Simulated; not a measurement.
# Cs2Zr2Cu2Se6, PBE: a self-consistent calculation at fixed positions

Program: an electronic-structure code (development build), plane waves with its own PAW datasets. The cell is strained, with displaced atoms. It was generated, and needn't be a real material.

## Input

Lengths are in Å, energies in eV and positions fractional. Keys for the starting density, mixing and convergence are left out.

```yaml
crystal:
  lattice:
    - [3.97827, 0.025482, 0.016502]
    - [1.937423, -8.234619, -0.059595]
    - [-0.043188, -0.087501, -10.57656]
  atoms:
    - { symbol: Cs, position: [0.714688, 0.533609, 0.742479] }
    - { symbol: Cs, position: [0.219514, 0.495681, 0.241194] }
    - { symbol: Zr, position: [0.962887, 0.997845, 0.000293] }
    - { symbol: Zr, position: [0.993312, 0.964037, 0.518598] }
    - { symbol: Cu, position: [0.426852, 0.058898, 0.748417] }
    - { symbol: Cu, position: [0.558003, 0.946549, 0.261381] }
    - { symbol: Se, position: [0.407839, 0.208495, 0.975966] }
    - { symbol: Se, position: [0.551261, 0.768959, 0.434038] }
    - { symbol: Se, position: [0.570033, 0.780173, 0.032047] }
    - { symbol: Se, position: [0.413333, 0.253464, 0.554584] }
    - { symbol: Se, position: [0.011567, 0.900571, 0.742929] }
    - { symbol: Se, position: [0.902458, 0.118227, 0.265403] }
kpoints:
  mp_grid: { grid: [5, 3, 2], shift: [0.0, 0.5, 0.5] }
magnetization:
  spin_polarized: false
scf:
  occupations: { method: fermi_dirac }
  lower_state_search: "off"
hamiltonian:
  pseudopotentials: { kind: paw }
  xc: pbe
basis:
  ecutwfc: 420
```

## Result

- Free energy: -65785.8037 eV per cell, -5482.1503 eV per atom (its zero depends on the PAW datasets)
- Energy extrapolated to zero smearing: -65785.7858 eV per cell
- Valence electrons: 176
- k-points at the start of the run: 15
- Spin: not polarised

Electrons near each atom are the smooth valence density's integral over a sphere (radii in Å: Cs 1.40, Zr 1.40, Cu 1.40, Se 1.40). The spheres may overlap, only waves up to 11 Å⁻¹ are summed, and the values aren't ionic charges.

| Atom | Electrons |
|---|---|
| Cs 1 | 6.70 |
| Cs 2 | 6.69 |
| Zr 3 | 9.90 |
| Zr 4 | 9.90 |
| Cu 5 | 18.51 |
| Cu 6 | 18.63 |
| Se 7 | 15.10 |
| Se 8 | 15.14 |
| Se 9 | 15.07 |
| Se 10 | 14.90 |
| Se 11 | 15.31 |
| Se 12 | 15.13 |

Long-wave Fourier components of the smooth valence density, as its integral over the cell times exp(-iG·r), in electrons:

| h k l | d, Å | Re | Im |
|---|---|---|---|
| 0 0 1 | 10.575 | -1.87 | -0.45 |
| 0 1 0 | 8.246 | 71.9 | 1.95 |
| 0 1 1 | 6.555 | 10.3 | 0.14 |
| 0 1 -1 | 6.452 | -5.35 | -2.59 |
| 0 0 2 | 5.288 | -9.39 | 0.23 |
| 0 1 2 | 4.485 | -25.8 | 4.43 |
| 0 1 -2 | 4.418 | -11.5 | -2.34 |
| 0 2 0 | 4.123 | 5.16 | 2.40 |
| 1 0 0 | 3.878 | -36.6 | 2.92 |
| 0 2 1 | 3.863 | 1.26 | -3.81 |
| 1 1 0 | 3.856 | -23.7 | 5.43 |
| 0 2 -1 | 3.820 | -0.54 | -11.6 |
| 1 0 -1 | 3.655 | -18.9 | -2.78 |
| 1 1 -1 | 3.627 | 3.45 | -1.51 |

This state isn't known to be the ground state.
